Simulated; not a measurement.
# Ti2O2Cl2, B3LYP5: a self-consistent calculation at fixed positions

Program: an electronic-structure code (development build), plane waves with its own PAW datasets. The cell is a known structure type with other elements put in, at an estimated volume. It was generated, and needn't be a real material.

## Input

Lengths are in Å, energies in eV and positions fractional. Keys for the starting density, mixing and convergence are left out.

```yaml
crystal:
  lattice:
    - [3.64761, 0.0, 0.0]
    - [0.0, 3.358652, 0.0]
    - [0.0, 0.0, 8.215069]
  atoms:
    - { symbol: Ti, position: [0.25, 0.75, 0.1108], spin: 1.0 }
    - { symbol: Ti, position: [0.75, 0.25, 0.8892], spin: -1.0 }
    - { symbol: O, position: [0.25, 0.25, 0.945] }
    - { symbol: O, position: [0.75, 0.75, 0.055] }
    - { symbol: Cl, position: [0.25, 0.25, 0.328] }
    - { symbol: Cl, position: [0.75, 0.75, 0.672] }
kpoints:
  mp_grid: { grid: [5, 5, 3], shift: [0, 0, 0] }
magnetization:
  spin_polarized: true
scf:
  occupations: { method: fermi_dirac, width: 0.0115 }
hamiltonian:
  pseudopotentials: { kind: paw }
  xc: b3lyp5
basis:
  ecutwfc: 420
```

## Result

- Free energy: -8318.8968 eV per cell, -1386.4828 eV per atom (its zero depends on the PAW datasets)
- Energy extrapolated to zero smearing: -8318.8968 eV per cell
- Valence electrons: 50
- k-points at the start of the run: 18
- Spin: collinear
- Total spin moment of the cell: about 0.0 μB

Electrons near each atom are the smooth valence density's integral over a sphere (radii in Å: Ti 1.40, O 0.95, Cl 1.28). The spheres may overlap, only waves up to 11 Å⁻¹ are summed, and the values aren't ionic charges. The spin moments are the program's own, from other spheres that don't overlap.

| Atom | Electrons | Spin moment, μB |
|---|---|---|
| Ti 1 | 11.55 | 0.66 |
| Ti 2 | 11.55 | -0.66 |
| O 3 | 5.89 | 0.03 |
| O 4 | 5.89 | -0.03 |
| Cl 5 | 6.27 | 0.01 |
| Cl 6 | 6.27 | -0.01 |

Long-wave Fourier components of the smooth valence density, as its integral over the cell times exp(-iG·r), in electrons:

| h k l | d, Å | Re | Im |
|---|---|---|---|
| 0 0 1 | 8.215 | 21.6 | 0.00 |
| 0 0 2 | 4.107 | 5.67 | 0.00 |
| 1 0 1 | 3.334 | -13.9 | 0.00 |
| 1 0 -1 | 3.334 | 13.9 | 0.00 |
| 0 1 1 | 3.109 | 6.00 | 0.00 |
| 0 1 -1 | 3.109 | -6.00 | 0.00 |
| 0 0 3 | 2.738 | 3.87 | 0.00 |
| 1 0 2 | 2.727 | -2.89 | 0.00 |
| 1 0 -2 | 2.727 | 2.89 | 0.00 |
| 0 1 2 | 2.600 | 22.4 | 0.00 |
| 0 1 -2 | 2.600 | -22.4 | 0.00 |
| 1 1 0 | 2.471 | -0.55 | 0.00 |
| 1 -1 0 | 2.471 | 0.55 | 0.00 |
| 1 1 1 | 2.366 | 4.04 | 0.00 |

This state isn't known to be the ground state. A hybrid can settle in a wrong state on a partly filled d or f shell, so these values are doubtful.
